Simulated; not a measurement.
# SrFeO2, a composed functional: a self-consistent calculation at fixed positions

Program: an electronic-structure code (development build), plane waves with its own PAW datasets. The cell is strained, with displaced atoms. It was generated, and needn't be a real material.

## Input

Lengths are in Å, energies in eV and positions fractional. Keys for the starting density, mixing and convergence are left out.

```yaml
crystal:
  lattice:
    - [4.187441, 0.058839, 0.008871]
    - [0.058839, 4.143275, -0.023753]
    - [0.007723, -0.020681, 3.553336]
  atoms:
    - { symbol: Sr, position: [0.474866, 0.516676, 0.494934] }
    - { symbol: Fe, position: [0.967963, 0.979433, 0.977871], spin: 4.0 }
    - { symbol: O, position: [0.475029, 0.984557, 0.997524] }
    - { symbol: O, position: [0.012738, 0.484662, 0.019708] }
kpoints:
  mp_grid: { grid: [4, 4, 5], shift: [0, 0, 0] }
magnetization:
  spin_polarized: true
scf:
  occupations: { method: gaussian, width: 0.214 }
hamiltonian:
  pseudopotentials: { kind: paw }
  xc: { exchange: pbe, correlation: pbe, exx: { coeff: 0.054 } }
basis:
  ecutwfc: 420
```

## Result

- Free energy: -9162.0648 eV per cell, -2290.5162 eV per atom (its zero depends on the PAW datasets)
- Energy extrapolated to zero smearing: -9162.0593 eV per cell
- Valence electrons: 38
- k-points at the start of the run: 42
- Spin: collinear
- Total spin moment of the cell: about 3.9 μB

Electrons near each atom are the smooth valence density's integral over a sphere (radii in Å: Sr 1.40, Fe 1.40, O 0.95). The spheres may overlap, only waves up to 11 Å⁻¹ are summed, and the values aren't ionic charges. The spin moments are the program's own, from other spheres that don't overlap.

| Atom | Electrons | Spin moment, μB |
|---|---|---|
| Sr 1 | 8.04 | -0.01 |
| Fe 2 | 15.32 | 3.30 |
| O 3 | 5.62 | 0.16 |
| O 4 | 5.62 | 0.16 |

Long-wave Fourier components of the smooth valence density, as its integral over the cell times exp(-iG·r), in electrons:

| h k l | d, Å | Re | Im |
|---|---|---|---|
| 1 0 0 | 4.186 | 6.53 | 0.35 |
| 0 1 0 | 4.142 | 6.59 | 2.36 |
| 0 0 1 | 3.553 | 16.5 | 0.97 |
| 1 1 0 | 2.987 | 6.38 | 2.72 |
| 1 -1 0 | 2.904 | 6.61 | 2.49 |
| 1 0 1 | 2.715 | 14.0 | 2.73 |
| 0 1 -1 | 2.712 | 14.7 | -1.23 |
| 1 0 -1 | 2.703 | 14.6 | 0.77 |
| 0 1 1 | 2.681 | 14.1 | 3.09 |
| 1 1 -1 | 2.292 | -0.85 | 0.40 |
| 1 1 1 | 2.280 | -1.65 | 3.44 |
| 1 -1 1 | 2.261 | -0.63 | 1.86 |
| 1 -1 -1 | 2.236 | -0.59 | -1.26 |
| 2 0 0 | 2.093 | 16.8 | 4.77 |

This state isn't known to be the ground state.
